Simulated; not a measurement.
# SnF2Rh, a composed functional: a self-consistent calculation at fixed positions

Program: an electronic-structure code (development build), plane waves with its own PAW datasets. The cell is a known structure type with other elements put in, then strained and with its atoms displaced. It was generated, and needn't be a real material.

## Input

Lengths are in Å, energies in eV and positions fractional. Keys for the starting density, mixing and convergence are left out.

```yaml
crystal:
  lattice:
    - [3.231422, 0.00517, -0.047771]
    - [-1.611234, 2.79552, 0.055255]
    - [-0.082819, -1.804865, 5.395929]
  atoms:
    - { symbol: Sn, position: [0.017694, 0.999275, 0.994701] }
    - { symbol: F, position: [0.21708, 0.454581, 0.696724] }
    - { symbol: F, position: [0.714608, 0.510586, 0.296724] }
    - { symbol: Rh, position: [0.501461, 0.007644, 0.487551], spin: 1.0 }
kpoints:
  mp_grid: { grid: [4, 4, 2], shift: [0, 0, 0] }
magnetization:
  spin_polarized: true
scf:
  occupations: { method: fermi_dirac }
hamiltonian:
  pseudopotentials: { kind: paw }
  xc:
    exchange: pbe
    correlation: pbe
    exx: [{ coeff: 0.378, omega: 0.47 }, { coeff: 0.081 }]
basis:
  ecutwfc: 420
```

## Result

The hybrid ran on the mesh above. Its free energy and density were then corrected to a 6×7×4 mesh, by adding the change that a PBE run showed between the two meshes.

- Free energy: -14047.8760 eV per cell, -3511.9690 eV per atom (its zero depends on the PAW datasets)
- Valence electrons: 45
- k-points at the start of the run: 20
- Spin: collinear
- Total spin moment of the cell: about 2.1 μB

Electrons near each atom are the smooth valence density's integral over a sphere (radii in Å: Sn 1.40, F 0.96, Rh 1.40). The spheres may overlap, only waves up to 11 Å⁻¹ are summed, and the values aren't ionic charges. The spin moments are the program's own, from other spheres that don't overlap.

| Atom | Electrons | Spin moment, μB |
|---|---|---|
| Sn 1 | 12.16 | -0.01 |
| F 2 | 6.84 | 0.10 |
| F 3 | 6.87 | 0.10 |
| Rh 4 | 16.32 | 1.43 |

Long-wave Fourier components of the smooth valence density, as its integral over the cell times exp(-iG·r), in electrons:

| h k l | d, Å | Re | Im |
|---|---|---|---|
| 0 0 1 | 5.414 | -7.02 | -0.84 |
| 1 -1 0 | 2.770 | -0.81 | -1.04 |
| 1 0 0 | 2.755 | -2.69 | -0.74 |
| 0 1 -1 | 2.747 | -1.09 | 1.19 |
| 0 0 2 | 2.707 | 8.90 | 1.68 |
| 0 1 0 | 2.663 | 6.99 | -1.53 |
| 1 0 -1 | 2.661 | 7.37 | -3.73 |
| 1 -1 1 | 2.612 | 6.61 | -0.71 |
| 1 -1 -1 | 2.342 | 22.8 | -0.58 |
| 1 0 1 | 2.291 | 22.8 | 2.12 |
| 0 1 -2 | 2.280 | 22.3 | -1.49 |
| 0 1 1 | 2.144 | 2.22 | 0.51 |
| 1 0 -2 | 2.137 | 3.28 | 1.13 |
| 1 -1 2 | 2.080 | 1.96 | -1.15 |

This state isn't known to be the ground state.
